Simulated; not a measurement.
# RuLu, r2SCAN: a self-consistent calculation at fixed positions

Program: an electronic-structure code (development build), plane waves with its own PAW datasets. The cell is a known structure type with other elements put in, then strained and with its atoms displaced. It was generated, and needn't be a real material.

## Input

Lengths are in Å, energies in eV and positions fractional. Keys for the starting density, mixing and convergence are left out.

```yaml
crystal:
  lattice:
    - [3.340196, -0.018271, -0.023077]
    - [-0.018271, 3.376534, -0.005867]
    - [-0.023077, -0.005867, 3.372043]
  atoms:
    - { symbol: Ru, position: [0.007257, 0.001448, 0.007611] }
    - { symbol: Lu, position: [0.483703, 0.506781, 0.519796] }
kpoints:
  mp_grid: { grid: [5, 5, 5], shift: [0.5, 0.0, 0.0] }
magnetization:
  spin_polarized: false
scf:
  occupations: { method: gaussian, width: 0.0295 }
  lower_state_search: "off"
hamiltonian:
  pseudopotentials: { kind: paw }
  xc: r2scan
basis:
  ecutwfc: 500
```

## Result

- Free energy: -20635.2221 eV per cell, -10317.6110 eV per atom (its zero depends on the PAW datasets)
- Energy extrapolated to zero smearing: -20635.2217 eV per cell
- Valence electrons: 41
- k-points at the start of the run: 63
- Spin: not polarised

Electrons near each atom are the smooth valence density's integral over a sphere (radii in Å: Ru 1.40, Lu 1.40). The spheres may overlap, only waves up to 11 Å⁻¹ are summed, and the values aren't ionic charges.

| Atom | Electrons |
|---|---|
| Ru 1 | 15.14 |
| Lu 2 | 23.08 |

Long-wave Fourier components of the smooth valence density, as the integral over the cell of the density times exp(-iG·r), in electrons:

| h k l | d, Å | Re | Im |
|---|---|---|---|
| 0 1 0 | 3.376 | -7.63 | 0.69 |
| 0 0 1 | 3.372 | -7.52 | 1.77 |
| 1 0 0 | 3.340 | -7.52 | -2.36 |
| 0 1 -1 | 2.390 | 22.2 | 1.49 |
| 1 0 -1 | 2.389 | 21.9 | 3.32 |
| 1 -1 0 | 2.388 | 22.1 | 1.85 |
| 0 1 1 | 2.382 | 21.9 | -2.86 |
| 1 1 0 | 2.362 | 21.9 | 0.46 |
| 1 0 1 | 2.357 | 21.9 | -1.01 |
| 1 -1 -1 | 1.955 | -6.32 | -3.20 |
| 1 1 -1 | 1.946 | -6.54 | -2.27 |
| 1 -1 1 | 1.942 | -6.76 | -0.71 |
| 1 1 1 | 1.923 | -6.71 | 0.23 |
| 0 2 0 | 1.688 | 14.3 | -0.95 |

This state isn't known to be the ground state.
